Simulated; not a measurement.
# Cr2F4, PBE: a self-consistent calculation at fixed positions

Program: an electronic-structure code (development build), plane waves with its own PAW datasets. The cell is a known structure type with other elements put in, at an estimated volume. It was generated, and needn't be a real material.

## Input

Lengths are in Å, energies in eV and positions fractional. Keys for the starting density, mixing and convergence are left out.

```yaml
crystal:
  lattice:
    - [4.9622938, 0.0, 0.0]
    - [0.0, 4.9622938, 0.0]
    - [0.0, 0.0, 3.26197215]
  atoms:
    - { symbol: Cr, position: [0.0, 0.0, 0.0], spin: 4.0 }
    - { symbol: Cr, position: [0.5, 0.5, 0.5], spin: 4.0 }
    - { symbol: F, position: [0.304, 0.304, 0.0] }
    - { symbol: F, position: [0.696, 0.696, 0.0] }
    - { symbol: F, position: [0.804, 0.196, 0.5] }
    - { symbol: F, position: [0.196, 0.804, 0.5] }
kpoints:
  mp_grid: { grid: [4, 4, 6], shift: [0.0, 0.0, 0.5] }
magnetization:
  spin_polarized: true
scf:
  occupations: { method: fermi_dirac }
hamiltonian:
  pseudopotentials: { kind: paw }
  xc: pbe
basis:
  ecutwfc: 420
```

## Result

- Free energy: -9990.8371 eV per cell, -1665.1395 eV per atom (its zero depends on the PAW datasets)
- Energy extrapolated to zero smearing: -9990.7841 eV per cell
- Valence electrons: 56
- k-points at the start of the run: 18
- Spin: collinear
- Total spin moment of the cell: about 8.0 μB

Electrons near each atom are the smooth valence density's integral over a sphere (radii in Å: Cr 1.40, F 0.96). The spheres may overlap, only waves up to 11 Å⁻¹ are summed, and the values aren't ionic charges. The spin moments are the program's own, from other spheres that don't overlap.

| Atom | Electrons | Spin moment, μB |
|---|---|---|
| Cr 1 | 13.09 | 3.28 |
| Cr 2 | 13.09 | 3.28 |
| F 3 | 6.71 | 0.03 |
| F 4 | 6.71 | 0.03 |
| F 5 | 6.71 | 0.03 |
| F 6 | 6.71 | 0.03 |

Long-wave Fourier components of the smooth valence density, as the integral over the cell of the density times exp(-iG·r), in electrons:

| h k l | d, Å | Re | Im |
|---|---|---|---|
| 1 1 0 | 3.509 | 22.9 | 0.00 |
| 1 -1 0 | 3.509 | 22.9 | 0.00 |
| 0 1 1 | 2.726 | 10.7 | 0.00 |
| 0 1 -1 | 2.726 | 10.7 | 0.00 |
| 1 0 1 | 2.726 | 10.7 | 0.00 |
| 1 0 -1 | 2.726 | 10.7 | 0.00 |
| 0 2 0 | 2.481 | 1.40 | 0.00 |
| 2 0 0 | 2.481 | 1.40 | 0.00 |
| 1 1 1 | 2.389 | -16.8 | 0.00 |
| 1 1 -1 | 2.389 | -16.8 | 0.00 |
| 1 -1 1 | 2.389 | 16.8 | 0.00 |
| 1 -1 -1 | 2.389 | 16.8 | 0.00 |
| 1 2 0 | 2.219 | 10.5 | 0.00 |
| 1 -2 0 | 2.219 | -10.5 | 0.00 |

This state isn't known to be the ground state.
